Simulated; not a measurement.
# Re2Ti2, a composed functional: a self-consistent calculation at fixed positions

Program: an electronic-structure code (development build), plane waves with its own PAW datasets. The cell is strained, with displaced atoms. It was generated, and needn't be a real material.

## Input

Lengths are in Å, energies in eV and positions fractional. Keys for the starting density, mixing and convergence are left out.

```yaml
crystal:
  lattice:
    - [3.058008, 0.137764, -3.117985]
    - [0.043149, 3.059597, -0.094615]
    - [3.081888, -0.051467, 3.141865]
  atoms:
    - { symbol: Re, position: [0.009269, 0.999159, 0.991593], spin: 2.0 }
    - { symbol: Re, position: [0.510356, 0.003663, 0.499585], spin: 2.0 }
    - { symbol: Ti, position: [0.995905, 0.506372, 0.490479], spin: 1.0 }
    - { symbol: Ti, position: [0.489398, 0.502478, 0.985108], spin: 1.0 }
kpoints:
  mp_grid: { grid: [3, 4, 3], shift: [0, 0, 0] }
magnetization:
  spin_polarized: true
scf:
  occupations: { method: fermi_dirac }
hamiltonian:
  pseudopotentials: { kind: paw }
  xc:
    exchange: pbe
    correlation: pbe
    exx: { coeff: 0.192, omega: 0.32 }
basis:
  ecutwfc: 420
```

## Result

The hybrid ran on the mesh above. Its free energy and density were then corrected to a 4×6×4 mesh, by adding the change that a PBE run showed between the two meshes.

- Free energy: -26737.7530 eV per cell, -6684.4383 eV per atom (its zero depends on the PAW datasets)
- Valence electrons: 54
- k-points at the start of the run: 19
- Spin: collinear, with every site's spin moment under 0.01 μB

Electrons near each atom are the smooth valence density's integral over a sphere (radii in Å: Re 1.40, Ti 1.40). The spheres may overlap, only waves up to 11 Å⁻¹ are summed, and the values aren't ionic charges.

| Atom | Electrons |
|---|---|
| Re 1 | 13.86 |
| Re 2 | 13.86 |
| Ti 3 | 11.42 |
| Ti 4 | 11.43 |

Long-wave Fourier components of the smooth valence density, as its integral over the cell times exp(-iG·r), in electrons:

| h k l | d, Å | Re | Im |
|---|---|---|---|
| 0 0 1 | 4.399 | -0.04 | 0.89 |
| 1 0 0 | 4.360 | 0.02 | -0.31 |
| 1 0 -1 | 3.125 | 2.07 | -1.09 |
| 1 0 1 | 3.069 | 2.14 | -2.42 |
| 0 1 0 | 3.054 | 2.01 | 0.27 |
| 1 1 0 | 2.579 | 0.01 | 0.66 |
| 0 1 -1 | 2.536 | 0.00 | -0.09 |
| 0 1 1 | 2.483 | 0.01 | 0.15 |
| 1 -1 0 | 2.431 | -0.01 | -0.04 |
| 1 1 -1 | 2.255 | 22.2 | -1.74 |
| 0 0 2 | 2.200 | 21.2 | 2.22 |
| 1 1 1 | 2.196 | 21.3 | 0.56 |
| 2 0 0 | 2.180 | 20.9 | -0.32 |
| 1 -1 1 | 2.135 | 20.3 | 1.29 |

This state isn't known to be the ground state.
